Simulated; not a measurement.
# AuAgCs2Cl6, PBE: a self-consistent calculation at fixed positions

Program: an electronic-structure code (development build), plane waves with its own PAW datasets. The cell is strained, with displaced atoms. It was generated, and needn't be a real material.

## Input

Lengths are in Å, energies in eV and positions fractional. Keys for the starting density, mixing and convergence are left out.

```yaml
crystal:
  lattice:
    - [0.015988, 7.473893, -0.011185]
    - [7.353126, 0.015988, -0.043452]
    - [3.716969, 3.753283, -5.57892]
  atoms:
    - { symbol: Au, position: [0.005051, 0.018566, 0.993173] }
    - { symbol: Ag, position: [0.505895, 0.51244, 0.988417] }
    - { symbol: Cs, position: [0.760973, 0.259397, 0.490601] }
    - { symbol: Cs, position: [0.268898, 0.75549, 0.49083] }
    - { symbol: Cl, position: [0.269649, 0.281471, 0.448763] }
    - { symbol: Cl, position: [0.709372, 0.713752, 0.588791] }
    - { symbol: Cl, position: [0.224504, 0.222591, 0.99978] }
    - { symbol: Cl, position: [0.214601, 0.770303, 0.004066] }
    - { symbol: Cl, position: [0.776502, 0.777665, 0.007355] }
    - { symbol: Cl, position: [0.777461, 0.221781, 0.000875] }
kpoints:
  mp_grid: { grid: [3, 3, 3], shift: [0.0, 0.0, 0.0] }
magnetization:
  spin_polarized: false
scf:
  occupations: { method: fermi_dirac }
  lower_state_search: "off"
hamiltonian:
  pseudopotentials: { kind: paw }
  xc: pbe
basis:
  ecutwfc: 420
```

## Result

- Free energy: -38569.0966 eV per cell, -3856.9097 eV per atom (its zero depends on the PAW datasets)
- Energy extrapolated to zero smearing: -38569.0941 eV per cell
- Valence electrons: 98
- k-points at the start of the run: 14
- Spin: not polarised

Electrons near each atom are the smooth valence density's integral over a sphere (radii in Å: Au 1.40, Ag 1.40, Cs 1.40, Cl 1.28). The spheres may overlap, only waves up to 11 Å⁻¹ are summed, and the values aren't ionic charges.

| Atom | Electrons |
|---|---|
| Au 1 | 17.97 |
| Ag 2 | 18.03 |
| Cs 3 | 6.68 |
| Cs 4 | 6.68 |
| Cl 5 | 6.18 |
| Cl 6 | 6.29 |
| Cl 7 | 6.26 |
| Cl 8 | 6.20 |
| Cl 9 | 6.20 |
| Cl 10 | 6.27 |

Long-wave Fourier components of the smooth valence density, as the integral over the cell of the density times exp(-iG·r), in electrons:

| h k l | d, Å | Re | Im |
|---|---|---|---|
| 1 0 1 | 6.208 | 1.47 | -0.30 |
| 1 0 0 | 6.191 | 1.35 | 0.02 |
| 0 1 1 | 6.164 | 1.32 | -0.84 |
| 0 1 0 | 6.097 | 0.73 | -0.57 |
| 0 0 1 | 5.551 | 32.7 | 1.97 |
| 1 1 1 | 5.253 | 32.2 | -1.13 |
| 1 -1 0 | 5.230 | 32.1 | 3.13 |
| 1 1 2 | 3.836 | 29.6 | 1.23 |
| 1 -1 -1 | 3.819 | 29.1 | -2.19 |
| 1 1 0 | 3.796 | 28.5 | -5.13 |
| 1 -1 1 | 3.795 | 28.9 | 3.96 |
| 2 0 1 | 3.737 | 28.7 | -1.32 |
| 0 2 1 | 3.676 | 28.0 | -4.90 |
| 0 1 2 | 3.321 | 7.04 | -2.54 |

This state isn't known to be the ground state.
